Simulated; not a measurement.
# Ni5Eu, PBE +U: a self-consistent calculation at fixed positions

Program: an electronic-structure code (development build), plane waves with its own PAW datasets. The cell is a known structure type with other elements put in, at an estimated volume. It was generated, and needn't be a real material.

## Input

Lengths are in Å, energies in eV and positions fractional. Keys for the starting density, mixing and convergence are left out.

```yaml
crystal:
  lattice:
    - [2.51371124, 4.35387094, 0.0]
    - [-2.51371124, 4.35387094, 0.0]
    - [0.0, 0.0, 4.1002343]
  atoms:
    - { symbol: Ni, position: [0.5, 0.5, 0.5] }
    - { symbol: Ni, position: [0.5, 0.0, 0.5] }
    - { symbol: Ni, position: [0.0, 0.5, 0.5] }
    - { symbol: Ni, position: [0.3333, 0.3334, 0.0] }
    - { symbol: Ni, position: [0.6666, 0.6667, 0.0] }
    - { symbol: Eu, position: [0.0, 0.0, 0.0] }
kpoints:
  mp_grid: { grid: [4, 4, 5], shift: [0.0, 0.0, 0.0] }
magnetization:
  spin_polarized: false
scf:
  occupations: { method: gaussian, width: 0.1113 }
hamiltonian:
  pseudopotentials: { kind: paw }
  xc: pbe
  hubbard:
    projectors: all-electron-ortho-atomic
    sites:
      - { species: Eu, l: f, u_eff: 3.3 }
      - { species: Ni, l: d, u_eff: 1.05 }
basis:
  ecutwfc: 420
```

## Result

- Free energy: -37955.9499 eV per cell, -6325.9917 eV per atom (its zero depends on the PAW datasets)
- Energy extrapolated to zero smearing: -37955.9225 eV per cell
- Valence electrons: 107
- k-points at the start of the run: 42 (the crystal's symmetry wasn't imposed)
- Spin: not polarised

Electrons near each atom are the smooth valence density's integral over a sphere (radii in Å: Ni 1.38, Eu 1.40). The spheres may overlap, only waves up to 11 Å⁻¹ are summed, and the values aren't ionic charges.

| Atom | Electrons |
|---|---|
| Ni 1 | 17.73 |
| Ni 2 | 17.73 |
| Ni 3 | 17.73 |
| Ni 4 | 17.68 |
| Ni 5 | 17.68 |
| Eu 6 | 14.67 |

Eigenvalues of the Hubbard occupation matrices (for one spin):

- Ni 1 3d: 0.84 0.87 0.88 0.91 0.94
- Ni 2 3d: 0.84 0.87 0.88 0.91 0.94
- Ni 3 3d: 0.84 0.87 0.88 0.91 0.94
- Ni 4 3d: 0.85 0.85 0.91 0.92 0.92
- Ni 5 3d: 0.85 0.85 0.91 0.92 0.92
- Eu 6 4f: 0.02 0.03 0.03 0.05 1.00 1.00 1.00

Long-wave Fourier components of the smooth valence density, as its integral over the cell times exp(-iG·r), in electrons:

| h k l | d, Å | Re | Im |
|---|---|---|---|
| 0 1 0 | 4.354 | -18.8 | 0.00 |
| 1 0 0 | 4.354 | -18.8 | 0.00 |
| 1 1 0 | 4.354 | -18.8 | 0.00 |
| 0 0 1 | 4.100 | -3.27 | 0.00 |
| 0 1 1 | 2.985 | 9.48 | 0.00 |
| 0 1 -1 | 2.985 | 9.47 | 0.00 |
| 1 0 1 | 2.985 | 9.48 | 0.00 |
| 1 0 -1 | 2.985 | 9.47 | 0.00 |
| 1 1 1 | 2.985 | 9.49 | 0.00 |
| 1 1 -1 | 2.985 | 9.48 | 0.00 |
| 1 -1 0 | 2.514 | 20.2 | 0.02 |
| 1 2 0 | 2.514 | 20.2 | -0.01 |
| 2 1 0 | 2.514 | 20.2 | 0.01 |
| 0 2 0 | 2.177 | 28.9 | 0.01 |

This state isn't known to be the ground state.
